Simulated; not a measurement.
# Br6Ti2, r2SCAN +U with spin-orbit coupling: a self-consistent calculation at fixed positions

Program: an electronic-structure code (development build), plane waves with its own PAW datasets. The cell is a known structure type with other elements put in, at an estimated volume. It was generated, and needn't be a real material.

## Input

Lengths are in Å, energies in eV and positions fractional. Keys for the starting density, mixing and convergence are left out.

```yaml
crystal:
  lattice:
    - [3.239991, 5.611824, 0.0]
    - [-3.239991, 5.611824, 0.0]
    - [0.0, 0.0, 5.847633]
  atoms:
    - { symbol: Br, position: [0.31, 0.69, 0.25] }
    - { symbol: Br, position: [0.31, 0.0, 0.75] }
    - { symbol: Br, position: [0.0, 0.31, 0.25] }
    - { symbol: Br, position: [0.69, 0.31, 0.75] }
    - { symbol: Br, position: [0.69, 0.0, 0.25] }
    - { symbol: Br, position: [0.0, 0.69, 0.75] }
    - { symbol: Ti, position: [0.0, 0.0, 0.0], spin: 1, spin_axis: [0.5, 0.86603, 0.0] }
    - { symbol: Ti, position: [0.0, 0.0, 0.5], spin: 1, spin_axis: [0.5, 0.86603, 0.0] }
kpoints:
  mp_grid: { grid: [3, 3, 3], shift: [0.0, 0.0, 0.0] }
magnetization:
  noncollinear: true
  spin_orbit: true
scf:
  occupations: { method: methfessel_paxton, width: 0.051 }
hamiltonian:
  pseudopotentials: { kind: paw_fr }
  xc: r2scan
  hubbard:
    projectors: all-electron-ortho-atomic
    sites: [{ species: Ti, l: d, u_eff: 6.71 }]
basis:
  ecutwfc: 500
```

## Result

- Free energy: -21746.2737 eV per cell, -2718.2842 eV per atom (its zero depends on the PAW datasets)
- Energy extrapolated to zero smearing: -21746.2737 eV per cell
- Valence electrons: 66
- k-points at the start of the run: 14
- Spin: spinor wavefunctions
- Total spin moment of the cell: about (0.0, 0.0, 0.0) μB

Electrons near each atom are the smooth valence density's integral over a sphere (radii in Å: Br 1.40, Ti 1.40). The spheres may overlap, only waves up to 11 Å⁻¹ are summed, and the values aren't ionic charges. The spin moments are the program's own, under a smooth weight round each atom that overlaps its neighbours', so an atom can show some of a neighbour's spin and they needn't add up to the total.

| Atom | Electrons | Spin moment (x, y, z), μB |
|---|---|---|
| Br 1 | 6.25 | 0.00, 0.00, 0.00 |
| Br 2 | 6.25 | 0.00, 0.00, 0.00 |
| Br 3 | 6.25 | 0.00, 0.00, 0.00 |
| Br 4 | 6.25 | 0.00, 0.00, 0.00 |
| Br 5 | 6.25 | 0.00, 0.00, 0.00 |
| Br 6 | 6.25 | 0.00, 0.00, 0.00 |
| Ti 7 | 10.98 | 0.41, 0.71, 0.00 |
| Ti 8 | 10.98 | -0.41, -0.71, 0.00 |

Eigenvalues of the Hubbard occupation matrices (spin and orbital together):

- Ti 7 3d: 0.07 0.07 0.07 0.07 0.08 0.24 0.24 0.29 0.29 0.98
- Ti 8 3d: 0.07 0.07 0.07 0.07 0.08 0.24 0.24 0.29 0.29 0.98

Long-wave Fourier components of the smooth valence density, as the integral over the cell of the density times exp(-iG·r), in electrons:

| h k l | d, Å | Re | Im |
|---|---|---|---|
| 0 1 0 | 5.612 | 22.7 | 0.00 |
| 1 0 0 | 5.612 | 22.7 | 0.00 |
| 1 1 0 | 5.612 | 22.7 | 0.00 |
| 1 -1 0 | 3.240 | 5.69 | 0.00 |
| 1 2 0 | 3.240 | 5.69 | 0.00 |
| 2 1 0 | 3.240 | 5.69 | 0.00 |
| 0 0 2 | 2.924 | -2.82 | 0.00 |
| 1 -1 1 | 2.834 | 13.1 | 0.00 |
| 1 -1 -1 | 2.834 | -13.1 | 0.00 |
| 1 2 1 | 2.834 | 13.1 | 0.00 |
| 1 2 -1 | 2.834 | -13.1 | 0.00 |
| 2 1 1 | 2.834 | -13.1 | 0.00 |
| 2 1 -1 | 2.834 | 13.1 | 0.00 |
| 0 2 0 | 2.806 | 11.1 | 0.00 |

This state isn't known to be the ground state.
